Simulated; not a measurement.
# Ga7BBa2, PBE: a self-consistent calculation at fixed positions

Program: an electronic-structure code (development build), plane waves with its own PAW datasets. The cell is a crystal's, with a point defect. It was generated, and needn't be a real material.

## Input

Lengths are in Å, energies in eV and positions fractional. Keys for the starting density, mixing and convergence are left out.

```yaml
crystal:
  lattice:
    - [-2.322686, 2.264324, 5.516149]
    - [4.636307, 0.010046, -0.008062]
    - [2.342779, 6.844166, -5.529269]
  atoms:
    - { symbol: Ga, position: [0.126713, 0.222968, 0.631583] }
    - { symbol: Ga, position: [0.579442, 0.211571, 0.103251] }
    - { symbol: Ga, position: [0.34652, 0.749683, 0.863534] }
    - { symbol: Ga, position: [0.9049, 0.801967, 0.375229] }
    - { symbol: Ga, position: [0.060616, 0.395851, 0.329139] }
    - { symbol: B, position: [0.555243, 0.388873, 0.818131] }
    - { symbol: Ga, position: [0.489085, 0.687704, 0.213552] }
    - { symbol: Ga, position: [0.96895, 0.652413, 0.694097] }
    - { symbol: Ba, position: [0.984178, 0.935051, 0.008972] }
    - { symbol: Ba, position: [0.489348, 0.006674, 0.486241] }
kpoints:
  mp_grid: { grid: [3, 4, 2], shift: [0.0, 0.0, 0.0] }
magnetization:
  spin_polarized: false
scf:
  occupations: { method: methfessel_paxton, width: 0.01 }
  lower_state_search: "off"
hamiltonian:
  pseudopotentials: { kind: paw }
  xc: pbe
basis:
  ecutwfc: 420
```

## Result

- Free energy: -38536.7430 eV per cell, -3853.6743 eV per atom (its zero depends on the PAW datasets)
- Energy extrapolated to zero smearing: -38536.7430 eV per cell
- Valence electrons: 114
- k-points at the start of the run: 14
- Spin: not polarised

Electrons near each atom are the smooth valence density's integral over a sphere (radii in Å: Ga 1.40, B 1.15, Ba 1.40). The spheres may overlap, only waves up to 11 Å⁻¹ are summed, and the values aren't ionic charges.

| Atom | Electrons |
|---|---|
| Ga 1 | 12.01 |
| Ga 2 | 12.01 |
| Ga 3 | 11.94 |
| Ga 4 | 12.11 |
| Ga 5 | 12.07 |
| B 6 | 2.17 |
| Ga 7 | 12.10 |
| Ga 8 | 12.11 |
| Ba 9 | 7.36 |
| Ba 10 | 7.39 |

Long-wave Fourier components of the smooth valence density, as its integral over the cell times exp(-iG·r), in electrons:

| h k l | d, Å | Re | Im |
|---|---|---|---|
| 0 0 1 | 8.428 | -5.35 | -7.74 |
| 1 0 0 | 5.714 | 9.11 | -7.48 |
| 1 0 -1 | 5.515 | -36.7 | -9.06 |
| 1 -1 -1 | 4.279 | -17.5 | 0.86 |
| 0 1 0 | 4.269 | -1.87 | 12.7 |
| 0 0 2 | 4.214 | -13.4 | -0.47 |
| 1 0 1 | 4.205 | -10.5 | 11.7 |
| 0 1 1 | 4.065 | 0.09 | 3.65 |
| 1 -1 0 | 4.056 | -4.18 | 3.38 |
| 1 0 -2 | 3.975 | -8.53 | -3.41 |
| 1 -1 -2 | 3.614 | 9.91 | -4.89 |
| 0 1 -1 | 3.595 | 4.84 | 1.52 |
| 0 1 2 | 3.256 | -1.83 | -14.3 |
| 1 -1 1 | 3.242 | 0.02 | -4.89 |

This state isn't known to be the ground state.
